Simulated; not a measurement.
# Si4Nb4Ir4, r2SCAN: a self-consistent calculation at fixed positions

Program: an electronic-structure code (development build), plane waves with its own PAW datasets. The cell matches entry 7222610 of the Crystallography Open Database, at 1.050 times its volume per atom.

## Input

Lengths are in Å, energies in eV and positions fractional. Keys for the starting density, mixing and convergence are left out.

```yaml
crystal:
  lattice:
    - [6.51707141, 0.0, 0.0]
    - [0.0, 3.85656316, 0.0]
    - [0.0, 0.0, 7.39543852]
  atoms:
    - { symbol: Si, position: [0.7296, 0.25, 0.3745] }
    - { symbol: Si, position: [0.7704, 0.75, 0.8745] }
    - { symbol: Si, position: [0.2296, 0.25, 0.1255] }
    - { symbol: Si, position: [0.2704, 0.75, 0.6255] }
    - { symbol: Nb, position: [0.976, 0.25, 0.6723] }
    - { symbol: Nb, position: [0.524, 0.75, 0.1723] }
    - { symbol: Nb, position: [0.476, 0.25, 0.8277] }
    - { symbol: Nb, position: [0.024, 0.75, 0.3277] }
    - { symbol: Ir, position: [0.35432, 0.25, 0.43691] }
    - { symbol: Ir, position: [0.14568, 0.75, 0.93691] }
    - { symbol: Ir, position: [0.85432, 0.25, 0.06309] }
    - { symbol: Ir, position: [0.64568, 0.75, 0.56309] }
kpoints:
  mp_grid: { grid: [3, 5, 3], shift: [0.0, 0.0, 0.0] }
magnetization:
  spin_polarized: false
scf:
  occupations: { method: tetrahedron }
  lower_state_search: "off"
hamiltonian:
  pseudopotentials: { kind: paw }
  xc: r2scan
basis:
  ecutwfc: 500
```

## Result

- Free energy: -68616.5855 eV per cell, -5718.0488 eV per atom (its zero depends on the PAW datasets)
- Valence electrons: 136
- k-points at the start of the run: 12
- Spin: not polarised

Electrons near each atom are the smooth valence density's integral over a sphere (radii in Å: Si 1.40, Nb 1.40, Ir 1.40). The spheres may overlap, only waves up to 11 Å⁻¹ are summed, and the values aren't ionic charges.

| Atom | Electrons |
|---|---|
| Si 1 | 4.04 |
| Si 2 | 4.04 |
| Si 3 | 4.04 |
| Si 4 | 4.04 |
| Nb 5 | 11.22 |
| Nb 6 | 11.22 |
| Nb 7 | 11.22 |
| Nb 8 | 11.22 |
| Ir 9 | 16.28 |
| Ir 10 | 16.28 |
| Ir 11 | 16.28 |
| Ir 12 | 16.28 |

Long-wave Fourier components of the smooth valence density, as its integral over the cell times exp(-iG·r), in electrons:

| h k l | d, Å | Re | Im |
|---|---|---|---|
| 1 0 1 | 4.889 | 13.4 | 0.00 |
| 1 0 -1 | 4.889 | 13.4 | 0.00 |
| 0 0 2 | 3.698 | 14.9 | 0.00 |
| 0 1 1 | 3.420 | 5.60 | 0.00 |
| 0 1 -1 | 3.420 | -5.60 | 0.00 |
| 2 0 0 | 3.259 | 11.7 | 0.00 |
| 1 0 2 | 3.216 | 22.5 | 0.00 |
| 1 0 -2 | 3.216 | -22.5 | 0.00 |
| 1 1 1 | 3.028 | 24.5 | 0.00 |
| 1 1 -1 | 3.028 | 24.5 | 0.00 |
| 1 -1 1 | 3.028 | -24.5 | 0.00 |
| 1 -1 -1 | 3.028 | -24.5 | 0.00 |
| 2 0 1 | 2.982 | 7.06 | 0.00 |
| 2 0 -1 | 2.982 | -7.06 | 0.00 |

This state isn't known to be the ground state.
